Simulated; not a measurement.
# Bi3BaRb2Sb2, a composed functional: a self-consistent calculation at fixed positions

Program: an electronic-structure code (development build), plane waves with its own PAW datasets. The cell is a stack of two films. It was generated, and needn't be a real material.

## Input

Lengths are in Å, energies in eV and positions fractional. Keys for the starting density, mixing and convergence are left out.

```yaml
crystal:
  lattice:
    - [4.925669, -0.002857, -0.011109]
    - [0.002857, -4.892388, 0.043405]
    - [-0.028037, -0.109547, 12.355689]
  atoms:
    - { symbol: Bi, position: [0.001263, 0.868408, 0.123713] }
    - { symbol: Bi, position: [0.555143, 0.908508, 0.310426] }
    - { symbol: Bi, position: [0.506826, 0.336793, 0.099722] }
    - { symbol: Ba, position: [0.029589, 0.32415, 0.297064] }
    - { symbol: Rb, position: [0.142675, 0.713759, 0.585888] }
    - { symbol: Rb, position: [0.593584, 0.267348, 0.858575] }
    - { symbol: Sb, position: [0.576987, 0.221606, 0.571083] }
    - { symbol: Sb, position: [0.158087, 0.76323, 0.861496] }
kpoints:
  mp_grid: { grid: [4, 4, 2], shift: [0.0, 0.5, 0.5] }
magnetization:
  spin_polarized: false
scf:
  occupations: { method: fermi_dirac }
  lower_state_search: "off"
hamiltonian:
  pseudopotentials: { kind: paw }
  xc: { exchange: { pbe: 0.57, rpw86: 0.43 }, correlation: pbe }
basis:
  ecutwfc: 420
```

## Result

- Free energy: -62851.3624 eV per cell, -7856.4203 eV per atom (its zero depends on the PAW datasets)
- Energy extrapolated to zero smearing: -62851.2381 eV per cell
- Valence electrons: 103
- k-points at the start of the run: 16
- Spin: not polarised

Electrons near each atom are the smooth valence density's integral over a sphere (radii in Å: Bi 1.40, Ba 1.40, Rb 1.40, Sb 1.40). The spheres may overlap, only waves up to 11 Å⁻¹ are summed, and the values aren't ionic charges.

| Atom | Electrons |
|---|---|
| Bi 1 | 12.81 |
| Bi 2 | 12.89 |
| Bi 3 | 12.82 |
| Ba 4 | 7.49 |
| Rb 5 | 7.51 |
| Rb 6 | 7.54 |
| Sb 7 | 13.00 |
| Sb 8 | 13.00 |

Long-wave Fourier components of the smooth valence density, as its integral over the cell times exp(-iG·r), in electrons:

| h k l | d, Å | Re | Im |
|---|---|---|---|
| 0 0 1 | 12.354 | 8.17 | -12.4 |
| 0 0 2 | 6.177 | -3.29 | -8.33 |
| 1 0 0 | 4.926 | -10.0 | -2.78 |
| 0 1 0 | 4.892 | 9.63 | -0.85 |
| 1 0 -1 | 4.582 | 0.45 | -6.93 |
| 0 1 1 | 4.576 | -4.12 | -1.21 |
| 1 0 1 | 4.568 | 15.6 | -4.47 |
| 0 1 -1 | 4.521 | -0.87 | 13.8 |
| 0 0 3 | 4.118 | -13.6 | 15.3 |
| 0 1 2 | 3.869 | -15.9 | -4.91 |
| 1 0 -2 | 3.860 | -9.09 | -0.92 |
| 1 0 2 | 3.843 | -0.17 | 1.86 |
| 0 1 -2 | 3.802 | 5.59 | -10.0 |
| 1 1 0 | 3.473 | 17.6 | 30.4 |

This state isn't known to be the ground state.
